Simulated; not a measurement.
# Sc2W2Se2F2, PBE: a self-consistent calculation at fixed positions

Program: an electronic-structure code (development build), plane waves with its own PAW datasets. The cell is a known structure type with other elements put in, then strained and with its atoms displaced. It was generated, and needn't be a real material.

## Input

Lengths are in Å, energies in eV and positions fractional. Keys for the starting density, mixing and convergence are left out.

```yaml
crystal:
  lattice:
    - [4.028241, -0.038927, 0.053192]
    - [-0.038927, 4.01337, 0.087838]
    - [0.118033, 0.194912, 8.789901]
  atoms:
    - { symbol: Sc, position: [0.264495, 0.246749, 0.347892] }
    - { symbol: Sc, position: [0.76815, 0.751924, 0.65362] }
    - { symbol: W, position: [0.751727, 0.264839, 0.00352] }
    - { symbol: W, position: [0.265379, 0.760856, 0.002587] }
    - { symbol: Se, position: [0.738973, 0.747855, 0.191566] }
    - { symbol: Se, position: [0.249827, 0.248688, 0.802693] }
    - { symbol: F, position: [0.763173, 0.231619, 0.498263] }
    - { symbol: F, position: [0.24895, 0.747605, 0.49798] }
kpoints:
  mp_grid: { grid: [5, 5, 2], shift: [0.0, 0.0, 0.5] }
magnetization:
  spin_polarized: false
scf:
  occupations: { method: fermi_dirac }
  lower_state_search: "off"
hamiltonian:
  pseudopotentials: { kind: paw }
  xc: pbe
basis:
  ecutwfc: 420
```

## Result

- Free energy: -37599.4519 eV per cell, -4699.9315 eV per atom (its zero depends on the PAW datasets)
- Energy extrapolated to zero smearing: -37599.2969 eV per cell
- Valence electrons: 96
- k-points at the start of the run: 25
- Spin: not polarised

Electrons near each atom are the smooth valence density's integral over a sphere (radii in Å: Sc 1.40, W 1.40, Se 1.40, F 0.96). The spheres may overlap, only waves up to 11 Å⁻¹ are summed, and the values aren't ionic charges.

| Atom | Electrons |
|---|---|
| Sc 1 | 9.30 |
| Sc 2 | 9.31 |
| W 3 | 12.47 |
| W 4 | 12.48 |
| Se 5 | 15.30 |
| Se 6 | 15.21 |
| F 7 | 6.70 |
| F 8 | 6.69 |

Long-wave Fourier components of the smooth valence density, as its integral over the cell times exp(-iG·r), in electrons:

| h k l | d, Å | Re | Im |
|---|---|---|---|
| 0 0 1 | 8.781 | 11.1 | -0.41 |
| 0 0 2 | 4.391 | 7.01 | -1.18 |
| 1 0 0 | 4.027 | -0.99 | -0.02 |
| 0 1 0 | 4.010 | 0.55 | 0.06 |
| 0 1 1 | 3.710 | 9.85 | 0.67 |
| 1 0 1 | 3.699 | 9.24 | 2.60 |
| 1 0 -1 | 3.623 | -12.6 | -1.51 |
| 0 1 -1 | 3.588 | -11.7 | 0.24 |
| 0 1 2 | 3.029 | 26.0 | 0.67 |
| 1 0 2 | 3.009 | 26.0 | -0.25 |
| 1 0 -2 | 2.928 | -24.8 | 1.10 |
| 0 0 3 | 2.927 | -3.10 | -2.39 |
| 0 1 -2 | 2.897 | -24.5 | 0.24 |
| 1 -1 0 | 2.870 | 8.73 | -0.07 |

This state isn't known to be the ground state.
